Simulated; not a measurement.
# Rh3In3Tm3, PBEsol: a self-consistent calculation at fixed positions

Program: an electronic-structure code (development build), plane waves with its own PAW datasets. The cell matches entry 1534754 of the Crystallography Open Database, at 1.038 times its volume per atom.

## Input

Lengths are in Å, energies in eV and positions fractional. Keys for the starting density, mixing and convergence are left out.

```yaml
crystal:
  lattice:
    - [3.78306, 6.552449, 0.0]
    - [-3.78306, 6.552449, 0.0]
    - [0.0, 0.0, 3.85278]
  atoms:
    - { symbol: Rh, position: [0.0, 0.0, 0.5] }
    - { symbol: In, position: [0.74116, 0.25884, 0.0] }
    - { symbol: In, position: [0.25884, 0.0, 0.0] }
    - { symbol: In, position: [0.0, 0.74116, 0.0] }
    - { symbol: Tm, position: [0.40473, 0.59527, 0.5] }
    - { symbol: Tm, position: [0.59527, 0.0, 0.5] }
    - { symbol: Tm, position: [0.0, 0.40473, 0.5] }
    - { symbol: Rh, position: [0.3333, 0.3334, 0.0] }
    - { symbol: Rh, position: [0.6667, 0.6666, 0.0] }
kpoints:
  mp_grid: { grid: [3, 3, 5], shift: [0.0, 0.0, 0.0] }
magnetization:
  spin_polarized: false
scf:
  occupations: { method: gaussian, width: 0.0215 }
  lower_state_search: "off"
hamiltonian:
  pseudopotentials: { kind: paw }
  xc: pbesol
basis:
  ecutwfc: 420
```

## Result

- Free energy: -73983.5857 eV per cell, -8220.3984 eV per atom (its zero depends on the PAW datasets)
- Energy extrapolated to zero smearing: -73983.5749 eV per cell
- Valence electrons: 159
- k-points at the start of the run: 12
- Spin: not polarised

Electrons near each atom are the smooth valence density's integral over a sphere (radii in Å: Rh 1.40, In 1.40, Tm 1.40). The spheres may overlap, only waves up to 11 Å⁻¹ are summed, and the values aren't ionic charges.

| Atom | Electrons |
|---|---|
| Rh 1 | 16.37 |
| In 2 | 11.62 |
| In 3 | 11.62 |
| In 4 | 11.62 |
| Tm 5 | 20.89 |
| Tm 6 | 20.89 |
| Tm 7 | 20.89 |
| Rh 8 | 16.21 |
| Rh 9 | 16.21 |

Long-wave Fourier components of the smooth valence density, as its integral over the cell times exp(-iG·r), in electrons:

| h k l | d, Å | Re | Im |
|---|---|---|---|
| 0 1 0 | 6.553 | -3.51 | 0.00 |
| 1 0 0 | 6.553 | -3.49 | 0.00 |
| 1 1 0 | 6.553 | -3.49 | 0.00 |
| 0 0 1 | 3.853 | -13.4 | 0.00 |
| 1 2 0 | 3.783 | 5.21 | 17.5 |
| 1 -1 0 | 3.783 | 5.21 | 17.5 |
| 2 1 0 | 3.783 | 5.21 | -17.5 |
| 0 1 1 | 3.321 | -5.14 | 0.00 |
| 0 1 -1 | 3.321 | -5.14 | 0.00 |
| 1 0 1 | 3.321 | -5.13 | 0.00 |
| 1 0 -1 | 3.321 | -5.13 | 0.00 |
| 1 1 1 | 3.321 | -5.13 | 0.00 |
| 1 1 -1 | 3.321 | -5.13 | 0.00 |
| 0 2 0 | 3.276 | 20.6 | 0.00 |

This state isn't known to be the ground state.
